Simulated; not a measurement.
# Ni8Tm2B2, PBE: a self-consistent calculation at fixed positions

Program: an electronic-structure code (development build), plane waves with its own PAW datasets. The cell is a slab in vacuum. It was generated, and needn't be a real material.

## Input

Lengths are in Å, energies in eV and positions fractional. Keys for the starting density, mixing and convergence are left out.

```yaml
crystal:
  lattice:
    - [4.958695, 0.0, 0.0]
    - [-0.34337, 6.785295, 0.0]
    - [0.0, 0.0, 15.632744]
  atoms:
    - { symbol: Ni, position: [0.231889, 0.011882, 0.249689] }
    - { symbol: Ni, position: [0.198932, 0.976438, 0.060968] }
    - { symbol: Tm, position: [0.716811, 0.017195, 0.16245] }
    - { symbol: Ni, position: [0.979596, 0.320622, 0.033638] }
    - { symbol: Ni, position: [0.461114, 0.288763, 0.022] }
    - { symbol: Ni, position: [0.246238, 0.315414, 0.16972] }
    - { symbol: Ni, position: [0.25105, 0.71785, 0.165817] }
    - { symbol: Ni, position: [0.471781, 0.722297, 0.020966] }
    - { symbol: Ni, position: [0.883558, 0.694968, 0.037951] }
    - { symbol: B, position: [0.17, 0.517594, 0.278831] }
    - { symbol: B, position: [0.187806, 0.512392, 0.059805] }
    - { symbol: Tm, position: [0.730119, 0.491979, 0.160407] }
kpoints:
  mp_grid: { grid: [4, 3, 1], shift: [0.0, 0.5, 0.0] }
magnetization:
  spin_polarized: false
scf:
  occupations: { method: fermi_dirac }
  lower_state_search: "off"
hamiltonian:
  pseudopotentials: { kind: paw }
  xc: pbe
basis:
  ecutwfc: 420
```

## Result

- Free energy: -72844.0753 eV per cell, -6070.3396 eV per atom (its zero depends on the PAW datasets)
- Energy extrapolated to zero smearing: -72843.4425 eV per cell
- Valence electrons: 196
- k-points at the start of the run: 7
- Spin: not polarised

Electrons near each atom are the smooth valence density's integral over a sphere (radii in Å: Ni 1.38, Tm 1.40, B 1.15). The spheres may overlap, only waves up to 11 Å⁻¹ are summed, and the values aren't ionic charges.

| Atom | Electrons |
|---|---|
| Ni 1 | 17.31 |
| Ni 2 | 17.51 |
| Tm 3 | 20.87 |
| Ni 4 | 18.07 |
| Ni 5 | 17.48 |
| Ni 6 | 17.76 |
| Ni 7 | 17.73 |
| Ni 8 | 17.80 |
| Ni 9 | 17.97 |
| B 10 | 2.19 |
| B 11 | 3.43 |
| Tm 12 | 21.08 |

Long-wave Fourier components of the smooth valence density, as its integral over the cell times exp(-iG·r), in electrons:

| h k l | d, Å | Re | Im |
|---|---|---|---|
| 0 0 1 | 15.633 | 130 | -110 |
| 0 0 2 | 7.816 | 22.3 | -105 |
| 0 1 0 | 6.785 | -1.84 | 0.37 |
| 0 1 1 | 6.224 | -12.6 | -4.66 |
| 0 1 -1 | 6.224 | -9.51 | 9.35 |
| 0 0 3 | 5.211 | -8.08 | -35.3 |
| 0 1 2 | 5.124 | -16.3 | 10.2 |
| 0 1 -2 | 5.124 | -18.3 | -0.51 |
| 1 0 0 | 4.952 | -0.80 | -23.1 |
| 1 0 1 | 4.721 | -19.5 | -7.36 |
| 1 0 -1 | 4.721 | 15.9 | -3.88 |
| 1 0 2 | 4.183 | -1.95 | 7.92 |
| 1 0 -2 | 4.183 | 0.19 | 11.4 |
| 0 1 3 | 4.133 | 3.34 | 15.0 |

This state isn't known to be the ground state.
